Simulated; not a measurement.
# FeF3Rb, PBE +U: a self-consistent calculation at fixed positions

Program: an electronic-structure code (development build), plane waves with its own PAW datasets. The cell is a known structure type with other elements put in, at an estimated volume. It was generated, and needn't be a real material.

## Input

Lengths are in Å, energies in eV and positions fractional. Keys for the starting density, mixing and convergence are left out.

```yaml
crystal:
  lattice:
    - [4.12495953, 0.0, 0.0]
    - [0.0, 4.12495953, 0.0]
    - [0.0, 0.0, 4.12495953]
  atoms:
    - { symbol: Fe, position: [0.0, 0.0, 0.0], spin: 4.0 }
    - { symbol: F, position: [0.5, 0.0, 0.0] }
    - { symbol: F, position: [0.0, 0.5, 0.0] }
    - { symbol: F, position: [0.0, 0.0, 0.5] }
    - { symbol: Rb, position: [0.5, 0.5, 0.5] }
kpoints:
  mp_grid: { grid: [5, 5, 5], shift: [0.5, 0.5, 0.5] }
magnetization:
  spin_polarized: true
scf:
  occupations: { method: fermi_dirac }
hamiltonian:
  pseudopotentials: { kind: paw }
  xc: pbe
  hubbard:
    projectors: all-electron-ortho-atomic
    sites: [{ species: Fe, l: d, u_eff: 5.86 }]
basis:
  ecutwfc: 420
```

## Result

- Free energy: -10175.0962 eV per cell, -2035.0192 eV per atom (its zero depends on the PAW datasets)
- Energy extrapolated to zero smearing: -10175.0962 eV per cell
- Valence electrons: 46
- k-points at the start of the run: 63 (the crystal's symmetry wasn't imposed)
- Spin: collinear
- Total spin moment of the cell: about 4.0 μB

Electrons near each atom are the smooth valence density's integral over a sphere (radii in Å: Fe 1.40, F 0.96, Rb 1.40). The spheres may overlap, only waves up to 11 Å⁻¹ are summed, and the values aren't ionic charges. The spin moments are the program's own, from other spheres that don't overlap.

| Atom | Electrons | Spin moment, μB |
|---|---|---|
| Fe 1 | 15.40 | 3.48 |
| F 2 | 6.74 | 0.04 |
| F 3 | 6.74 | 0.05 |
| F 4 | 6.74 | 0.05 |
| Rb 5 | 7.50 | 0.00 |

Eigenvalues of the Hubbard occupation matrices (spin up; spin down):

- Fe 1 3d: 1.00 1.00 1.00 1.00 1.00; 0.03 0.03 0.07 0.07 1.00

Long-wave Fourier components of the smooth valence density, as its integral over the cell times exp(-iG·r), in electrons:

| h k l | d, Å | Re | Im |
|---|---|---|---|
| 0 0 1 | 4.125 | 13.4 | 0.00 |
| 0 1 0 | 4.125 | 13.4 | 0.00 |
| 1 0 0 | 4.125 | 13.3 | 0.00 |
| 0 1 1 | 2.917 | 9.81 | 0.00 |
| 0 1 -1 | 2.917 | 9.61 | 0.00 |
| 1 0 1 | 2.917 | 9.68 | 0.00 |
| 1 0 -1 | 2.917 | 9.68 | 0.00 |
| 1 1 0 | 2.917 | 9.68 | 0.00 |
| 1 -1 0 | 2.917 | 9.68 | 0.00 |
| 1 1 1 | 2.381 | -7.20 | 0.00 |
| 1 1 -1 | 2.381 | -7.33 | 0.00 |
| 1 -1 1 | 2.381 | -7.33 | 0.00 |
| 1 -1 -1 | 2.381 | -7.20 | 0.00 |
| 0 0 2 | 2.062 | 23.2 | 0.00 |

This state isn't known to be the ground state.
